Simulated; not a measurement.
# PtCs2, a composed functional with spin-orbit coupling: a self-consistent calculation at fixed positions

Program: an electronic-structure code (development build), plane waves with its own PAW datasets. The cell is a known structure type with other elements put in, at an estimated volume. It was generated, and needn't be a real material.

## Input

Lengths are in Å, energies in eV and positions fractional. Keys for the starting density, mixing and convergence are left out.

```yaml
crystal:
  lattice:
    - [4.406138, 0.0, 0.0]
    - [-2.203069, 3.815829, 0.0]
    - [0.0, 0.0, 5.989224]
  atoms:
    - { symbol: Pt, position: [0.0, 0.0, 0.0] }
    - { symbol: Cs, position: [0.33333, 0.66667, 0.25] }
    - { symbol: Cs, position: [0.66667, 0.33333, 0.75] }
kpoints:
  mp_grid: { grid: [3, 3, 2], shift: [0, 0, 0] }
magnetization:
  noncollinear: true
  spin_orbit: true
scf:
  occupations: { method: fermi_dirac, width: 0.0533 }
hamiltonian:
  pseudopotentials: { kind: paw_fr }
  xc:
    exchange: pbe
    correlation: pbe
    exx: { coeff: 0.259, omega: 0.261 }
basis:
  ecutwfc: 420
```

## Result

The hybrid ran on the mesh above. Its free energy and density were then corrected to a 5×5×3 mesh, by adding the change that a PBE run showed between the two meshes.

- Free energy: -23882.4419 eV per cell, -7960.8140 eV per atom (its zero depends on the PAW datasets)
- Valence electrons: 36
- k-points at the start of the run: 6
- Spin: spinor wavefunctions, with every site's spin moment under 0.01 μB

Electrons near each atom are the smooth valence density's integral over a sphere (radii in Å: Pt 1.40, Cs 1.40). The spheres may overlap, only waves up to 11 Å⁻¹ are summed, and the values aren't ionic charges.

| Atom | Electrons |
|---|---|
| Pt 1 | 17.21 |
| Cs 2 | 6.80 |
| Cs 3 | 6.80 |

Long-wave Fourier components of the smooth valence density, as its integral over the cell times exp(-iG·r), in electrons:

| h k l | d, Å | Re | Im |
|---|---|---|---|
| 0 0 1 | 5.989 | 16.1 | 0.00 |
| 0 1 0 | 3.816 | 8.89 | 0.00 |
| 1 0 0 | 3.816 | 8.89 | 0.00 |
| 1 -1 0 | 3.816 | 8.89 | 0.00 |
| 0 1 1 | 3.218 | 17.7 | 0.00 |
| 0 1 -1 | 3.218 | 5.86 | 0.00 |
| 1 0 1 | 3.218 | 5.86 | 0.00 |
| 1 0 -1 | 3.218 | 17.7 | 0.00 |
| 1 -1 1 | 3.218 | 17.7 | 0.00 |
| 1 -1 -1 | 3.218 | 5.86 | 0.00 |
| 0 0 2 | 2.995 | 5.02 | 0.00 |
| 0 1 2 | 2.356 | 9.62 | 0.00 |
| 0 1 -2 | 2.356 | 9.84 | 0.00 |
| 1 0 2 | 2.356 | 9.84 | 0.00 |

This state isn't known to be the ground state.
